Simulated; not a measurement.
# Pr4Pd3Sn4, PBEsol: a self-consistent calculation at fixed positions

Program: an electronic-structure code (development build), plane waves with its own PAW datasets. The cell is a crystal's, with a point defect. It was generated, and needn't be a real material.

## Input

Lengths are in Å, energies in eV and positions fractional. Keys for the starting density, mixing and convergence are left out.

```yaml
crystal:
  lattice:
    - [7.399429, 0.023293, -0.039631]
    - [0.014584, 4.666811, 0.011916]
    - [-0.042303, 0.020316, 8.127963]
  atoms:
    - { symbol: Pr, position: [0.008766, 0.257751, 0.721273] }
    - { symbol: Pr, position: [0.502113, 0.744243, 0.177996] }
    - { symbol: Pr, position: [0.50978, 0.269807, 0.806068] }
    - { symbol: Pr, position: [0.001049, 0.74649, 0.294489] }
    - { symbol: Pd, position: [0.278914, 0.746083, 0.582759] }
    - { symbol: Pd, position: [0.714589, 0.238854, 0.408055] }
    - { symbol: Pd, position: [0.795176, 0.769239, 0.915466] }
    - { symbol: Sn, position: [0.297965, 0.250523, 0.391302] }
    - { symbol: Sn, position: [0.210663, 0.719168, 0.927325] }
    - { symbol: Sn, position: [0.790124, 0.281093, 0.093604] }
    - { symbol: Sn, position: [0.696553, 0.752078, 0.597662] }
kpoints:
  mp_grid: { grid: [3, 4, 3], shift: [0.5, 0.0, 0.0] }
magnetization:
  spin_polarized: false
scf:
  occupations: { method: fermi_dirac }
  lower_state_search: "off"
hamiltonian:
  pseudopotentials: { kind: paw }
  xc: pbesol
basis:
  ecutwfc: 420
```

## Result

- Free energy: -71890.8560 eV per cell, -6535.5324 eV per atom (its zero depends on the PAW datasets)
- Energy extrapolated to zero smearing: -71889.9839 eV per cell
- Valence electrons: 162
- k-points at the start of the run: 19
- Spin: not polarised

Electrons near each atom are the smooth valence density's integral over a sphere (radii in Å: Pr 1.40, Pd 1.40, Sn 1.40). The spheres may overlap, only waves up to 11 Å⁻¹ are summed, and the values aren't ionic charges.

| Atom | Electrons |
|---|---|
| Pr 1 | 10.37 |
| Pr 2 | 10.44 |
| Pr 3 | 10.41 |
| Pr 4 | 10.38 |
| Pd 5 | 17.22 |
| Pd 6 | 17.27 |
| Pd 7 | 17.34 |
| Sn 8 | 12.30 |
| Sn 9 | 12.38 |
| Sn 10 | 12.48 |
| Sn 11 | 12.36 |

Long-wave Fourier components of the smooth valence density, as its integral over the cell times exp(-iG·r), in electrons:

| h k l | d, Å | Re | Im |
|---|---|---|---|
| 0 0 1 | 8.127 | -8.76 | 6.24 |
| 1 0 0 | 7.399 | -3.69 | 15.8 |
| 1 0 -1 | 5.500 | 1.56 | 10.7 |
| 1 0 1 | 5.443 | 14.2 | 14.9 |
| 0 1 0 | 4.667 | -3.72 | 14.9 |
| 0 0 2 | 4.064 | 10.4 | 12.4 |
| 0 1 1 | 4.056 | -17.3 | 11.4 |
| 0 1 -1 | 4.038 | 11.5 | 12.2 |
| 1 1 0 | 3.958 | 14.1 | 6.97 |
| 1 -1 0 | 3.936 | -13.9 | -0.94 |
| 2 0 0 | 3.700 | -39.6 | 3.72 |
| 1 0 -2 | 3.578 | -1.02 | -0.80 |
| 1 1 -1 | 3.561 | -3.48 | 8.62 |
| 1 1 1 | 3.557 | -2.07 | -4.34 |

This state isn't known to be the ground state.
